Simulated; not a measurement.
# Pd4Sb4Se4, a composed functional: a self-consistent calculation at fixed positions

Program: an electronic-structure code (development build), plane waves with its own PAW datasets. The cell is a slab in vacuum. It was generated, and needn't be a real material.

## Input

Lengths are in Å, energies in eV and positions fractional. Keys for the starting density, mixing and convergence are left out.

```yaml
crystal:
  lattice:
    - [6.230364, 0.0, 0.0]
    - [0.05904, 6.334131, 0.0]
    - [0.0, 0.0, 17.06549]
  atoms:
    - { symbol: Pd, position: [0.23603, 0.747388, 0.103959] }
    - { symbol: Pd, position: [0.257061, 0.265016, 0.297647] }
    - { symbol: Pd, position: [0.716948, 0.808182, 0.287996] }
    - { symbol: Pd, position: [0.733109, 0.240096, 0.102668] }
    - { symbol: Sb, position: [0.174715, 0.123063, 0.056847] }
    - { symbol: Sb, position: [0.395502, 0.911166, 0.239333] }
    - { symbol: Sb, position: [0.636748, 0.37836, 0.319544] }
    - { symbol: Sb, position: [0.870734, 0.638622, 0.135749] }
    - { symbol: Se, position: [0.682992, 0.888897, 0.0655] }
    - { symbol: Se, position: [0.842163, 0.146579, 0.240402] }
    - { symbol: Se, position: [0.123472, 0.659208, 0.341471] }
    - { symbol: Se, position: [0.402662, 0.425868, 0.140761] }
kpoints:
  mp_grid: { grid: [3, 3, 1], shift: [0.0, 0.0, 0.0] }
magnetization:
  spin_polarized: false
scf:
  occupations: { method: fermi_dirac, width: 0.064 }
  lower_state_search: "off"
hamiltonian:
  pseudopotentials: { kind: paw }
  xc: { exchange: b88, correlation: pbe }
basis:
  ecutwfc: 420
```

## Result

- Free energy: -75902.4353 eV per cell, -6325.2029 eV per atom (its zero depends on the PAW datasets)
- Energy extrapolated to zero smearing: -75902.3916 eV per cell
- Valence electrons: 196
- k-points at the start of the run: 5
- Spin: not polarised

Electrons near each atom are the smooth valence density's integral over a sphere (radii in Å: Pd 1.40, Sb 1.40, Se 1.40). The spheres may overlap, only waves up to 11 Å⁻¹ are summed, and the values aren't ionic charges.

| Atom | Electrons |
|---|---|
| Pd 1 | 17.54 |
| Pd 2 | 17.26 |
| Pd 3 | 17.51 |
| Pd 4 | 17.46 |
| Sb 5 | 12.97 |
| Sb 6 | 13.27 |
| Sb 7 | 13.17 |
| Sb 8 | 13.30 |
| Se 9 | 15.27 |
| Se 10 | 15.26 |
| Se 11 | 14.81 |
| Se 12 | 15.12 |

Long-wave Fourier components of the smooth valence density, as its integral over the cell times exp(-iG·r), in electrons:

| h k l | d, Å | Re | Im |
|---|---|---|---|
| 0 0 1 | 17.066 | 53.8 | -147 |
| 0 0 2 | 8.533 | -47.8 | -43.2 |
| 0 1 0 | 6.334 | 6.60 | 1.34 |
| 1 0 0 | 6.230 | -7.69 | 6.11 |
| 0 1 1 | 5.938 | 14.0 | -0.17 |
| 0 1 -1 | 5.938 | 14.2 | 1.07 |
| 1 0 1 | 5.852 | 2.94 | 12.9 |
| 1 0 -1 | 5.852 | -9.13 | -3.00 |
| 0 0 3 | 5.689 | 19.8 | -18.2 |
| 0 1 2 | 5.086 | 5.43 | -4.03 |
| 0 1 -2 | 5.086 | 2.44 | 12.9 |
| 1 0 2 | 5.032 | 14.7 | -0.58 |
| 1 0 -2 | 5.032 | 0.73 | -10.6 |
| 1 1 0 | 4.463 | 2.87 | 17.6 |

This state isn't known to be the ground state.
